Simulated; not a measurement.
# DyAu, PBE: a self-consistent calculation at fixed positions

Program: an electronic-structure code (development build), plane waves with its own PAW datasets. The cell is a known structure type with other elements put in, then strained and with its atoms displaced. It was generated, and needn't be a real material.

## Input

Lengths are in Å, energies in eV and positions fractional. Keys for the starting density, mixing and convergence are left out.

```yaml
crystal:
  lattice:
    - [3.615557, 0.038928, 0.009194]
    - [0.038928, 3.725966, 0.066306]
    - [0.009194, 0.066306, 3.547522]
  atoms:
    - { symbol: Dy, position: [0.993757, 0.990355, 0.02001] }
    - { symbol: Au, position: [0.507025, 0.492734, 0.487614] }
kpoints:
  mp_grid: { grid: [5, 5, 5], shift: [0.5, 0.5, 0.5] }
magnetization:
  spin_polarized: false
scf:
  occupations: { method: fermi_dirac }
  lower_state_search: "off"
hamiltonian:
  pseudopotentials: { kind: paw }
  xc: pbe
basis:
  ecutwfc: 420
```

## Result

- Free energy: -23752.9087 eV per cell, -11876.4543 eV per atom (its zero depends on the PAW datasets)
- Energy extrapolated to zero smearing: -23752.5173 eV per cell
- Valence electrons: 39
- k-points at the start of the run: 63
- Spin: not polarised

Electrons near each atom are the smooth valence density's integral over a sphere (radii in Å: Dy 1.40, Au 1.40). The spheres may overlap, only waves up to 11 Å⁻¹ are summed, and the values aren't ionic charges.

| Atom | Electrons |
|---|---|
| Dy 1 | 17.89 |
| Au 2 | 17.86 |

Long-wave Fourier components of the smooth valence density, as its integral over the cell times exp(-iG·r), in electrons:

| h k l | d, Å | Re | Im |
|---|---|---|---|
| 0 1 0 | 3.723 | 0.67 | 0.25 |
| 1 0 0 | 3.615 | 0.71 | 1.16 |
| 0 0 1 | 3.546 | 0.65 | -2.82 |
| 1 1 0 | 2.621 | 21.6 | 1.15 |
| 0 1 1 | 2.616 | 21.5 | 0.52 |
| 1 -1 0 | 2.567 | 21.2 | -1.14 |
| 1 0 1 | 2.537 | 20.9 | -0.63 |
| 1 0 -1 | 2.526 | 20.7 | 0.62 |
| 0 1 -1 | 2.522 | 20.6 | 1.73 |
| 1 1 1 | 2.138 | 1.74 | -0.86 |
| 1 -1 -1 | 2.101 | 1.80 | 2.23 |
| 1 1 -1 | 2.079 | 1.55 | 2.62 |
| 1 -1 1 | 2.058 | 1.67 | -1.24 |
| 0 2 0 | 1.862 | 14.0 | 1.52 |

This state isn't known to be the ground state.
